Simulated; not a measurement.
# B2Ru3Er, PBE: a self-consistent calculation at fixed positions

Program: an electronic-structure code (development build), plane waves with its own PAW datasets. The cell matches entry 1510672 of the Crystallography Open Database, at 0.987 times its volume per atom.

## Input

Lengths are in Å, energies in eV and positions fractional. Keys for the starting density, mixing and convergence are left out.

```yaml
crystal:
  lattice:
    - [2.7218, 4.714294, 0.0]
    - [-2.7218, 4.714294, 0.0]
    - [0.0, 0.0, 3.004086]
  atoms:
    - { symbol: B, position: [0.3333, 0.3334, 0.0] }
    - { symbol: B, position: [0.6666, 0.6667, 0.0] }
    - { symbol: Ru, position: [0.5, 0.5, 0.5] }
    - { symbol: Ru, position: [0.5, 0.0, 0.5] }
    - { symbol: Ru, position: [0.0, 0.5, 0.5] }
    - { symbol: Er, position: [0.0, 0.0, 0.0] }
kpoints:
  mp_grid: { grid: [4, 4, 6], shift: [0.0, 0.0, 0.0] }
magnetization:
  spin_polarized: false
scf:
  occupations: { method: fermi_dirac }
  lower_state_search: "off"
hamiltonian:
  pseudopotentials: { kind: paw }
  xc: pbe
basis:
  ecutwfc: 420
```

## Result

- Free energy: -30036.3713 eV per cell, -5006.0619 eV per atom (its zero depends on the PAW datasets)
- Energy extrapolated to zero smearing: -30036.0724 eV per cell
- Valence electrons: 76
- k-points at the start of the run: 28
- Spin: not polarised

Electrons near each atom are the smooth valence density's integral over a sphere (radii in Å: B 1.15, Ru 1.40, Er 1.40). The spheres may overlap, only waves up to 11 Å⁻¹ are summed, and the values aren't ionic charges.

| Atom | Electrons |
|---|---|
| B 1 | 3.23 |
| B 2 | 3.23 |
| Ru 3 | 15.56 |
| Ru 4 | 15.56 |
| Ru 5 | 15.56 |
| Er 6 | 20.11 |

Long-wave Fourier components of the smooth valence density, as its integral over the cell times exp(-iG·r), in electrons:

| h k l | d, Å | Re | Im |
|---|---|---|---|
| 0 1 0 | 4.714 | 3.07 | 0.00 |
| 1 0 0 | 4.714 | 3.07 | 0.00 |
| 1 1 0 | 4.714 | 3.07 | 0.00 |
| 0 0 1 | 3.004 | -11.6 | 0.00 |
| 1 -1 0 | 2.722 | 6.98 | 0.00 |
| 1 2 0 | 2.722 | 6.98 | 0.00 |
| 2 1 0 | 2.722 | 6.98 | 0.00 |
| 0 1 1 | 2.533 | 19.9 | 0.00 |
| 0 1 -1 | 2.533 | 19.9 | 0.00 |
| 1 0 1 | 2.533 | 19.9 | 0.00 |
| 1 0 -1 | 2.533 | 19.9 | 0.00 |
| 1 1 1 | 2.533 | 19.9 | 0.00 |
| 1 1 -1 | 2.533 | 19.9 | 0.00 |
| 0 2 0 | 2.357 | 33.2 | 0.00 |

This state isn't known to be the ground state.
